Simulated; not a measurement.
# LuGe2Co2, r2SCAN0: a self-consistent calculation at fixed positions

Program: an electronic-structure code (development build), plane waves with its own PAW datasets. The cell is a known structure type with other elements put in, at an estimated volume. It was generated, and needn't be a real material.

## Input

Lengths are in Å, energies in eV and positions fractional. Keys for the starting density, mixing and convergence are left out.

```yaml
crystal:
  lattice:
    - [0.0, 4.078519, 0.0]
    - [4.078519, 0.0, 0.0]
    - [2.03926, 2.03926, -4.64335]
  atoms:
    - { symbol: Lu, position: [0.0, 0.0, 0.0] }
    - { symbol: Ge, position: [0.378, 0.378, 0.244] }
    - { symbol: Ge, position: [0.622, 0.622, 0.756] }
    - { symbol: Co, position: [0.75, 0.25, 0.5] }
    - { symbol: Co, position: [0.25, 0.75, 0.5] }
kpoints:
  mp_grid: { grid: [3, 3, 3], shift: [0, 0, 0] }
magnetization:
  spin_polarized: false
scf:
  occupations: { method: fermi_dirac }
hamiltonian:
  pseudopotentials: { kind: paw }
  xc: r2scan0
basis:
  ecutwfc: 500
```

## Result

The hybrid ran on the mesh above. Its free energy and density were then corrected to a 5×5×4 mesh, by adding the change that an r2SCAN run showed between the two meshes.

- Free energy: -33601.1735 eV per cell, -6720.2347 eV per atom (its zero depends on the PAW datasets)
- Valence electrons: 87
- k-points at the start of the run: 6
- Spin: not polarised

Electrons near each atom are the smooth valence density's integral over a sphere (radii in Å: Lu 1.40, Ge 1.40, Co 1.39). The spheres may overlap, only waves up to 11 Å⁻¹ are summed, and the values aren't ionic charges.

| Atom | Electrons |
|---|---|
| Lu 1 | 22.85 |
| Ge 2 | 13.45 |
| Ge 3 | 13.45 |
| Co 4 | 16.89 |
| Co 5 | 16.89 |

Long-wave Fourier components of the smooth valence density, as its integral over the cell times exp(-iG·r), in electrons:

| h k l | d, Å | Re | Im |
|---|---|---|---|
| 0 0 1 | 4.643 | -8.12 | 0.00 |
| 0 1 0 | 3.734 | 3.55 | 0.00 |
| 0 1 1 | 3.734 | 3.55 | 0.00 |
| 1 0 0 | 3.734 | 3.55 | 0.00 |
| 1 0 1 | 3.734 | 3.55 | 0.00 |
| 1 1 1 | 2.884 | 10.8 | 0.00 |
| 1 -1 0 | 2.884 | 10.8 | 0.00 |
| 0 1 2 | 2.466 | 26.4 | 0.00 |
| 1 0 2 | 2.466 | 26.4 | 0.00 |
| 0 1 -1 | 2.466 | 26.4 | 0.00 |
| 1 0 -1 | 2.466 | 26.4 | 0.00 |
| 1 1 2 | 2.450 | 38.1 | 0.00 |
| 1 1 0 | 2.450 | 38.1 | 0.00 |
| 1 -1 1 | 2.450 | 38.1 | 0.00 |

This state isn't known to be the ground state.
